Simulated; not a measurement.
# K2P2Mn2, a composed functional: a self-consistent calculation at fixed positions

Program: an electronic-structure code (development build), plane waves with its own PAW datasets. The cell is a slab in vacuum. It was generated, and needn't be a real material.

## Input

Lengths are in Å, energies in eV and positions fractional. Keys for the starting density, mixing and convergence are left out.

```yaml
crystal:
  lattice:
    - [4.254753, 0.0, 0.0]
    - [-0.010807, -11.434664, 0.0]
    - [0.0, 0.0, 14.488747]
  atoms:
    - { symbol: K, position: [0.465182, 0.500545, 0.094828] }
    - { symbol: K, position: [0.004878, 0.778831, 0.097284] }
    - { symbol: P, position: [0.493883, 0.973102, 0.113319] }
    - { symbol: P, position: [0.981112, 0.30582, 0.066054] }
    - { symbol: Mn, position: [0.002172, 0.082053, 0.045948] }
    - { symbol: Mn, position: [0.500023, 0.201302, 0.139843] }
kpoints:
  mp_grid: { grid: [4, 2, 1], shift: [0.0, 0.0, 0.0] }
magnetization:
  spin_polarized: false
scf:
  occupations: { method: cold, width: 0.0579 }
  lower_state_search: "off"
hamiltonian:
  pseudopotentials: { kind: paw }
  xc: { exchange: { b88: 0.14, pbe: 0.86 }, correlation: pbe }
basis:
  ecutwfc: 420
```

## Result

- Free energy: -12382.1017 eV per cell, -2063.6836 eV per atom (its zero depends on the PAW datasets)
- Energy extrapolated to zero smearing: -12382.0992 eV per cell
- Valence electrons: 58
- k-points at the start of the run: 6
- Spin: not polarised

Electrons near each atom are the smooth valence density's integral over a sphere (radii in Å: K 1.40, P 1.39, Mn 1.40). The spheres may overlap, only waves up to 11 Å⁻¹ are summed, and the values aren't ionic charges.

| Atom | Electrons |
|---|---|
| K 1 | 7.84 |
| K 2 | 7.84 |
| P 3 | 4.22 |
| P 4 | 4.23 |
| Mn 5 | 13.98 |
| Mn 6 | 13.96 |

Long-wave Fourier components of the smooth valence density, as its integral over the cell times exp(-iG·r), in electrons:

| h k l | d, Å | Re | Im |
|---|---|---|---|
| 0 0 1 | 14.489 | 45.8 | -30.4 |
| 0 1 0 | 11.435 | 13.3 | -16.6 |
| 0 1 1 | 8.976 | 2.01 | -17.8 |
| 0 1 -1 | 8.976 | 20.2 | -6.77 |
| 0 0 2 | 7.244 | 18.2 | -43.4 |
| 0 1 2 | 6.120 | -5.11 | -10.9 |
| 0 1 -2 | 6.120 | 17.9 | 4.50 |
| 0 2 0 | 5.717 | -2.82 | -12.4 |
| 0 2 1 | 5.318 | -5.60 | -5.30 |
| 0 2 -1 | 5.318 | 5.77 | -15.1 |
| 0 0 3 | 4.830 | -6.95 | -35.6 |
| 0 2 2 | 4.488 | -1.81 | -0.28 |
| 0 2 -2 | 4.488 | 14.3 | -10.2 |
| 0 1 3 | 4.449 | -3.81 | -2.97 |

This state isn't known to be the ground state.
